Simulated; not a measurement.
# Ta3As6, LDA: a self-consistent calculation at fixed positions

Program: an electronic-structure code (development build), plane waves with its own PAW datasets. The cell is a known structure type with other elements put in, at an estimated volume. It was generated, and needn't be a real material.

## Input

Lengths are in Å, energies in eV and positions fractional. Keys for the starting density, mixing and convergence are left out.

```yaml
crystal:
  lattice:
    - [2.601686, 4.506248, 0.0]
    - [-2.601686, 4.506248, 0.0]
    - [0.0, 0.0, 8.028598]
  atoms:
    - { symbol: Ta, position: [0.5, 0.5, 0.5] }
    - { symbol: Ta, position: [0.5, 0.0, 0.83333] }
    - { symbol: Ta, position: [0.0, 0.5, 0.16667] }
    - { symbol: As, position: [0.167, 0.167, 0.5] }
    - { symbol: As, position: [0.833, 0.334, 0.83333] }
    - { symbol: As, position: [0.666, 0.167, 0.16667] }
    - { symbol: As, position: [0.833, 0.833, 0.5] }
    - { symbol: As, position: [0.167, 0.666, 0.83333] }
    - { symbol: As, position: [0.334, 0.833, 0.16667] }
kpoints:
  mp_grid: { grid: [4, 4, 3], shift: [0.0, 0.0, 0.0] }
magnetization:
  spin_polarized: false
scf:
  occupations: { method: fermi_dirac }
  lower_state_search: "off"
hamiltonian:
  pseudopotentials: { kind: paw }
  xc: lda
basis:
  ecutwfc: 420
```

## Result

- Free energy: -57687.2954 eV per cell, -6409.6995 eV per atom (its zero depends on the PAW datasets)
- Energy extrapolated to zero smearing: -57687.1790 eV per cell
- Valence electrons: 129
- k-points at the start of the run: 8
- Spin: not polarised

Electrons near each atom are the smooth valence density's integral over a sphere (radii in Å: Ta 1.40, As 1.40). The spheres may overlap, only waves up to 11 Å⁻¹ are summed, and the values aren't ionic charges.

| Atom | Electrons |
|---|---|
| Ta 1 | 10.82 |
| Ta 2 | 10.82 |
| Ta 3 | 10.82 |
| As 4 | 13.88 |
| As 5 | 13.88 |
| As 6 | 13.88 |
| As 7 | 13.88 |
| As 8 | 13.88 |
| As 9 | 13.88 |

Long-wave Fourier components of the smooth valence density, as its integral over the cell times exp(-iG·r), in electrons:

| h k l | d, Å | Re | Im |
|---|---|---|---|
| 0 1 0 | 4.506 | 2.85 | 0.00 |
| 1 0 0 | 4.506 | 2.85 | 0.00 |
| 1 1 0 | 4.506 | 2.85 | 0.00 |
| 0 1 1 | 3.930 | -3.23 | -5.60 |
| 0 1 -1 | 3.930 | -3.23 | 5.60 |
| 1 0 1 | 3.930 | -3.23 | 5.60 |
| 1 0 -1 | 3.930 | -3.23 | -5.60 |
| 1 1 1 | 3.930 | 6.47 | 0.00 |
| 1 1 -1 | 3.930 | 6.47 | 0.00 |
| 0 1 2 | 2.997 | 3.57 | -6.19 |
| 0 1 -2 | 2.997 | 3.57 | 6.19 |
| 1 0 2 | 2.997 | 3.57 | 6.19 |
| 1 0 -2 | 2.997 | 3.57 | -6.19 |
| 1 1 2 | 2.997 | -7.14 | 0.00 |

This state isn't known to be the ground state.
